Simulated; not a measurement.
# BaSi2, HSE06: a self-consistent calculation at fixed positions

Program: an electronic-structure code (development build), plane waves with its own PAW datasets. The cell is a known structure type with other elements put in, then strained and with its atoms displaced. It was generated, and needn't be a real material.

## Input

Lengths are in Å, energies in eV and positions fractional. Keys for the starting density, mixing and convergence are left out.

```yaml
crystal:
  lattice:
    - [2.149758, 3.765683, -0.043917]
    - [-2.193754, 3.791084, 0.034992]
    - [-0.094073, -0.006143, 5.162863]
  atoms:
    - { symbol: Ba, position: [0.032227, 0.978316, 0.513619] }
    - { symbol: Si, position: [0.708792, 0.633334, 0.958148] }
    - { symbol: Si, position: [0.279817, 0.402134, 0.108457] }
kpoints:
  mp_grid: { grid: [3, 3, 2], shift: [0, 0, 0] }
magnetization:
  spin_polarized: false
scf:
  occupations: { method: fermi_dirac, width: 0.0462 }
hamiltonian:
  pseudopotentials: { kind: paw }
  xc: hse06
basis:
  ecutwfc: 420
```

## Result

The hybrid ran on the mesh above. Its free energy and density were then corrected to a 5×5×4 mesh, by adding the change that a PBE run showed between the two meshes.

- Free energy: -7227.2072 eV per cell, -2409.0691 eV per atom (its zero depends on the PAW datasets)
- Valence electrons: 18
- k-points at the start of the run: 10
- Spin: not polarised

Electrons near each atom are the smooth valence density's integral over a sphere (radii in Å: Ba 1.40, Si 1.40). The spheres may overlap, only waves up to 11 Å⁻¹ are summed, and the values aren't ionic charges.

| Atom | Electrons |
|---|---|
| Ba 1 | 7.39 |
| Si 2 | 3.19 |
| Si 3 | 3.22 |

Long-wave Fourier components of the smooth valence density, as its integral over the cell times exp(-iG·r), in electrons:

| h k l | d, Å | Re | Im |
|---|---|---|---|
| 0 0 1 | 5.160 | -2.05 | -0.41 |
| 0 1 0 | 3.783 | 2.12 | 0.97 |
| 1 1 0 | 3.778 | 3.04 | -0.18 |
| 1 0 0 | 3.745 | 3.88 | -1.00 |
| 0 1 1 | 3.096 | -5.77 | 0.56 |
| 1 0 -1 | 3.079 | -2.85 | 0.57 |
| 1 1 -1 | 3.052 | -5.43 | -0.33 |
| 1 1 1 | 3.045 | -3.41 | 0.53 |
| 0 1 -1 | 3.008 | -3.96 | -0.80 |
| 1 0 1 | 2.985 | -4.54 | 1.19 |
| 0 0 2 | 2.580 | 2.83 | -0.61 |
| 1 2 0 | 2.190 | 1.82 | 0.02 |
| 1 -1 0 | 2.171 | 1.54 | -0.43 |
| 2 1 0 | 2.168 | 1.55 | -0.39 |

This state isn't known to be the ground state.
